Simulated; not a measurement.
# Sc2Zn6W3, PBEsol: a self-consistent calculation at fixed positions

Program: an electronic-structure code (development build), plane waves with its own PAW datasets. The cell is a known structure type with other elements put in, at an estimated volume. It was generated, and needn't be a real material.

## Input

Lengths are in Å, energies in eV and positions fractional. Keys for the starting density, mixing and convergence are left out.

```yaml
crystal:
  lattice:
    - [3.6423, 6.308648, 0.0]
    - [-3.6423, 6.308648, 0.0]
    - [0.0, 0.0, 3.905571]
  atoms:
    - { symbol: Sc, position: [0.3333, 0.3334, 0.0] }
    - { symbol: Sc, position: [0.6667, 0.6666, 0.0] }
    - { symbol: Zn, position: [0.7107, 0.2893, 0.5] }
    - { symbol: Zn, position: [0.2893, 0.0, 0.5] }
    - { symbol: Zn, position: [0.0, 0.7107, 0.5] }
    - { symbol: W, position: [0.3808, 0.6192, 0.5] }
    - { symbol: W, position: [0.6192, 0.0, 0.5] }
    - { symbol: W, position: [0.0, 0.3808, 0.5] }
    - { symbol: Zn, position: [0.1896, 0.8104, 0.0] }
    - { symbol: Zn, position: [0.8104, 0.0, 0.0] }
    - { symbol: Zn, position: [0.0, 0.1896, 0.0] }
kpoints:
  mp_grid: { grid: [3, 3, 5], shift: [0.0, 0.0, 0.0] }
magnetization:
  spin_polarized: false
scf:
  occupations: { method: cold, width: 0.2839 }
  lower_state_search: "off"
hamiltonian:
  pseudopotentials: { kind: paw }
  xc: pbesol
basis:
  ecutwfc: 420
```

## Result

- Free energy: -54670.3867 eV per cell, -4970.0352 eV per atom (its zero depends on the PAW datasets)
- Energy extrapolated to zero smearing: -54670.4102 eV per cell
- Valence electrons: 136
- k-points at the start of the run: 12
- Spin: not polarised

Electrons near each atom are the smooth valence density's integral over a sphere (radii in Å: Sc 1.40, Zn 1.40, W 1.40). The spheres may overlap, only waves up to 11 Å⁻¹ are summed, and the values aren't ionic charges.

| Atom | Electrons |
|---|---|
| Sc 1 | 9.57 |
| Sc 2 | 9.57 |
| Zn 3 | 11.80 |
| Zn 4 | 11.80 |
| Zn 5 | 11.80 |
| W 6 | 12.64 |
| W 7 | 12.64 |
| W 8 | 12.64 |
| Zn 9 | 11.92 |
| Zn 10 | 11.92 |
| Zn 11 | 11.92 |

Long-wave Fourier components of the smooth valence density, as its integral over the cell times exp(-iG·r), in electrons:

| h k l | d, Å | Re | Im |
|---|---|---|---|
| 0 1 0 | 6.309 | 9.57 | 0.00 |
| 1 1 0 | 6.309 | 9.58 | 0.00 |
| 1 0 0 | 6.309 | 9.58 | 0.00 |
| 0 0 1 | 3.906 | -13.0 | 0.00 |
| 1 2 0 | 3.642 | -10.4 | 9.56 |
| 1 -1 0 | 3.642 | -10.4 | 9.56 |
| 2 1 0 | 3.642 | -10.4 | -9.56 |
| 0 1 1 | 3.321 | 7.80 | 0.00 |
| 0 1 -1 | 3.321 | 7.80 | 0.00 |
| 1 0 1 | 3.321 | 7.81 | 0.00 |
| 1 0 -1 | 3.321 | 7.81 | 0.00 |
| 1 1 1 | 3.321 | 7.81 | 0.00 |
| 1 1 -1 | 3.321 | 7.81 | 0.00 |
| 0 2 0 | 3.154 | -8.16 | 0.00 |

This state isn't known to be the ground state.
